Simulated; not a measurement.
# Pt2ZnIn, a composed functional: a self-consistent calculation at fixed positions

Program: an electronic-structure code (development build), plane waves with its own PAW datasets. The cell is a known structure type with other elements put in, at an estimated volume, with no exact symmetry. It was generated, and needn't be a real material.

## Input

Lengths are in Å, energies in eV and positions fractional. Keys for the starting density, mixing and convergence are left out.

```yaml
crystal:
  lattice:
    - [3.02764009, -0.03904772, -0.01542205]
    - [-0.03904772, 2.98887284, 0.01318534]
    - [-0.03850297, 0.03291778, 7.39211879]
  atoms:
    - { symbol: Pt, position: [0.505023, 0.457146, 0.219122] }
    - { symbol: Pt, position: [0.479579, 0.496186, 0.773982] }
    - { symbol: Zn, position: [0.941572, 0.937517, 0.010489] }
    - { symbol: In, position: [0.009035, 0.030017, 0.512607] }
kpoints:
  mp_grid: { grid: [6, 6, 3], shift: [0.0, 0.5, 0.5] }
magnetization:
  spin_polarized: false
scf:
  occupations: { method: gaussian, width: 0.281 }
  lower_state_search: "off"
hamiltonian:
  pseudopotentials: { kind: paw }
  xc: { exchange: { b88: 0.53, slater: 0.47 }, correlation: lyp }
basis:
  ecutwfc: 420
```

## Result

- Free energy: -33501.1199 eV per cell, -8375.2800 eV per atom (its zero depends on the PAW datasets)
- Energy extrapolated to zero smearing: -33501.0839 eV per cell
- Valence electrons: 61
- k-points at the start of the run: 54
- Spin: not polarised

Electrons near each atom are the smooth valence density's integral over a sphere (radii in Å: Pt 1.40, Zn 1.40, In 1.40). The spheres may overlap, only waves up to 11 Å⁻¹ are summed, and the values aren't ionic charges.

| Atom | Electrons |
|---|---|
| Pt 1 | 16.97 |
| Pt 2 | 16.95 |
| Zn 3 | 11.54 |
| In 4 | 11.56 |

Long-wave Fourier components of the smooth valence density, as its integral over the cell times exp(-iG·r), in electrons:

| h k l | d, Å | Re | Im |
|---|---|---|---|
| 0 0 1 | 7.392 | 5.18 | 0.30 |
| 0 0 2 | 3.696 | -6.10 | -3.69 |
| 1 0 0 | 3.027 | -6.33 | 1.57 |
| 0 1 0 | 2.988 | -6.11 | -1.33 |
| 1 0 -1 | 2.811 | -4.81 | 3.14 |
| 1 0 1 | 2.791 | -1.09 | 3.24 |
| 0 1 1 | 2.779 | -4.89 | 3.48 |
| 0 1 -1 | 2.762 | -0.69 | 4.22 |
| 0 0 3 | 2.464 | -7.26 | -0.59 |
| 1 0 -2 | 2.353 | 27.1 | 4.11 |
| 0 1 2 | 2.333 | 26.6 | 2.61 |
| 1 0 2 | 2.330 | 28.2 | 1.88 |
| 0 1 -2 | 2.314 | 27.4 | 4.99 |
| 1 -1 0 | 2.155 | 26.0 | -0.87 |

This state isn't known to be the ground state.
